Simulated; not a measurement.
# Mg8SnI3, r2SCAN with spin-orbit coupling: a self-consistent calculation at fixed positions

Program: an electronic-structure code (development build), plane waves with its own PAW datasets. The cell is a known structure type with other elements put in, at an estimated volume. It was generated, and needn't be a real material.

## Input

Lengths are in Å, energies in eV and positions fractional. Keys for the starting density, mixing and convergence are left out.

```yaml
crystal:
  lattice:
    - [6.403301, 0.0, 0.0]
    - [0.940694, 6.355014, 0.0]
    - [0.878265, 0.072334, 6.981211]
  atoms:
    - { symbol: Mg, position: [0.50023, 0.24321, 0.91687] }
    - { symbol: Mg, position: [0.49977, 0.75679, 0.08313] }
    - { symbol: Mg, position: [0.83411, 0.22296, 0.49312] }
    - { symbol: Mg, position: [0.16589, 0.77704, 0.50688] }
    - { symbol: Mg, position: [0.71984, 0.70372, 0.43366] }
    - { symbol: Mg, position: [0.28016, 0.29628, 0.56634] }
    - { symbol: Sn, position: [0.0, 0.5, 0.5] }
    - { symbol: I, position: [0.0, 0.0, 0.0] }
    - { symbol: I, position: [0.65577, 0.2333, 0.16952] }
    - { symbol: I, position: [0.34423, 0.7667, 0.83048] }
    - { symbol: Mg, position: [0.10925, 0.46646, 0.20112] }
    - { symbol: Mg, position: [0.89075, 0.53354, 0.79888] }
kpoints:
  mp_grid: { grid: [3, 3, 3], shift: [0.0, 0.0, 0.5] }
magnetization:
  noncollinear: true
  spin_orbit: true
scf:
  occupations: { method: fermi_dirac }
hamiltonian:
  pseudopotentials: { kind: paw_fr }
  xc: r2scan
basis:
  ecutwfc: 500
```

## Result

- Free energy: -43967.5733 eV per cell, -3663.9644 eV per atom (its zero depends on the PAW datasets)
- Energy extrapolated to zero smearing: -43967.5023 eV per cell
- Valence electrons: 145
- k-points at the start of the run: 14
- Spin: spinor wavefunctions, with every site's spin moment under 0.01 μB

Electrons near each atom are the smooth valence density's integral over a sphere (radii in Å: Mg 1.40, Sn 1.40, I 1.40). The spheres may overlap, only waves up to 11 Å⁻¹ are summed, and the values aren't ionic charges.

| Atom | Electrons |
|---|---|
| Mg 1 | 9.39 |
| Mg 2 | 9.39 |
| Mg 3 | 9.30 |
| Mg 4 | 9.30 |
| Mg 5 | 9.29 |
| Mg 6 | 9.29 |
| Sn 7 | 13.64 |
| I 8 | 15.31 |
| I 9 | 15.43 |
| I 10 | 15.43 |
| Mg 11 | 9.33 |
| Mg 12 | 9.33 |

Long-wave Fourier components of the smooth valence density, as its integral over the cell times exp(-iG·r), in electrons:

| h k l | d, Å | Re | Im |
|---|---|---|---|
| 0 0 1 | 6.981 | 3.65 | 0.00 |
| 0 1 0 | 6.355 | -13.2 | 0.00 |
| 1 0 0 | 6.287 | 12.2 | 0.00 |
| 1 0 1 | 4.984 | -4.44 | 0.00 |
| 1 1 0 | 4.831 | 8.35 | 0.00 |
| 0 1 1 | 4.724 | 10.6 | 0.00 |
| 0 1 -1 | 4.675 | 35.2 | 0.00 |
| 1 0 -1 | 4.412 | -36.6 | 0.00 |
| 1 -1 0 | 4.178 | -26.9 | 0.00 |
| 1 1 1 | 4.176 | 35.5 | 0.00 |
| 1 1 -1 | 3.796 | 14.8 | 0.00 |
| 1 -1 1 | 3.709 | 15.2 | 0.00 |
| 0 0 2 | 3.491 | 29.1 | 0.00 |
| 1 -1 -1 | 3.473 | -3.73 | 0.00 |

This state isn't known to be the ground state.
